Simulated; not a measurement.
# Ir6P4Mg, r2SCAN with spin-orbit coupling: a self-consistent calculation at fixed positions

Program: an electronic-structure code (development build), plane waves with its own PAW datasets. The cell is a known structure type with other elements put in, then strained and with its atoms displaced. It was generated, and needn't be a real material.

## Input

Lengths are in Å, energies in eV and positions fractional. Keys for the starting density, mixing and convergence are left out.

```yaml
crystal:
  lattice:
    - [3.736976, 6.390394, 0.020801]
    - [-3.601537, 6.312198, -0.036269]
    - [0.028571, -0.004471, 3.667544]
  atoms:
    - { symbol: Ir, position: [0.2034, 0.592656, 0.480777] }
    - { symbol: Ir, position: [0.610326, 0.190034, 0.492245] }
    - { symbol: Ir, position: [0.175781, 0.195664, 0.512128] }
    - { symbol: Ir, position: [0.512102, 0.947578, 0.981731] }
    - { symbol: Ir, position: [0.938647, 0.525965, 0.00176] }
    - { symbol: Ir, position: [0.556475, 0.515993, 0.018963] }
    - { symbol: P, position: [0.326116, 0.320095, 0.000202] }
    - { symbol: Mg, position: [0.992497, 0.989698, 0.023131] }
    - { symbol: P, position: [0.820751, 0.366322, 0.50862] }
    - { symbol: P, position: [0.374047, 0.838841, 0.535372] }
    - { symbol: P, position: [0.81606, 0.815633, 0.473487] }
kpoints:
  mp_grid: { grid: [3, 3, 5], shift: [0.0, 0.5, 0.0] }
magnetization:
  noncollinear: true
  spin_orbit: true
scf:
  occupations: { method: fermi_dirac, width: 0.1219 }
hamiltonian:
  pseudopotentials: { kind: paw_fr }
  xc: r2scan
basis:
  ecutwfc: 500
```

## Result

- Free energy: -76508.6907 eV per cell, -6955.3355 eV per atom (its zero depends on the PAW datasets)
- Energy extrapolated to zero smearing: -76508.5733 eV per cell
- Valence electrons: 132
- k-points at the start of the run: 23
- Spin: spinor wavefunctions, with every site's spin moment under 0.01 μB

Electrons near each atom are the smooth valence density's integral over a sphere (radii in Å: Ir 1.40, P 1.39, Mg 1.40). The spheres may overlap, only waves up to 11 Å⁻¹ are summed, and the values aren't ionic charges.

| Atom | Electrons |
|---|---|
| Ir 1 | 15.99 |
| Ir 2 | 16.11 |
| Ir 3 | 16.33 |
| Ir 4 | 16.20 |
| Ir 5 | 16.07 |
| Ir 6 | 15.93 |
| P 7 | 5.22 |
| Mg 8 | 8.77 |
| P 9 | 5.08 |
| P 10 | 5.05 |
| P 11 | 4.83 |

Long-wave Fourier components of the smooth valence density, as its integral over the cell times exp(-iG·r), in electrons:

| h k l | d, Å | Re | Im |
|---|---|---|---|
| 1 0 0 | 6.412 | -7.88 | -4.85 |
| 1 1 0 | 6.350 | -10.7 | 3.65 |
| 0 1 0 | 6.295 | -9.12 | -9.91 |
| 2 1 0 | 3.701 | -7.80 | 3.15 |
| 1 -1 0 | 3.668 | -9.41 | -1.50 |
| 0 0 1 | 3.667 | 2.66 | -2.15 |
| 1 2 0 | 3.633 | -8.44 | -0.56 |
| 2 0 0 | 3.206 | 16.3 | -18.8 |
| 1 0 1 | 3.200 | -3.52 | 16.3 |
| 0 1 -1 | 3.189 | -4.64 | 14.2 |
| 1 1 -1 | 3.179 | -6.98 | -13.4 |
| 2 2 0 | 3.175 | 10.5 | 19.5 |
| 1 1 1 | 3.172 | -1.14 | -21.3 |
| 1 0 -1 | 3.167 | -4.98 | 18.6 |

This state isn't known to be the ground state.
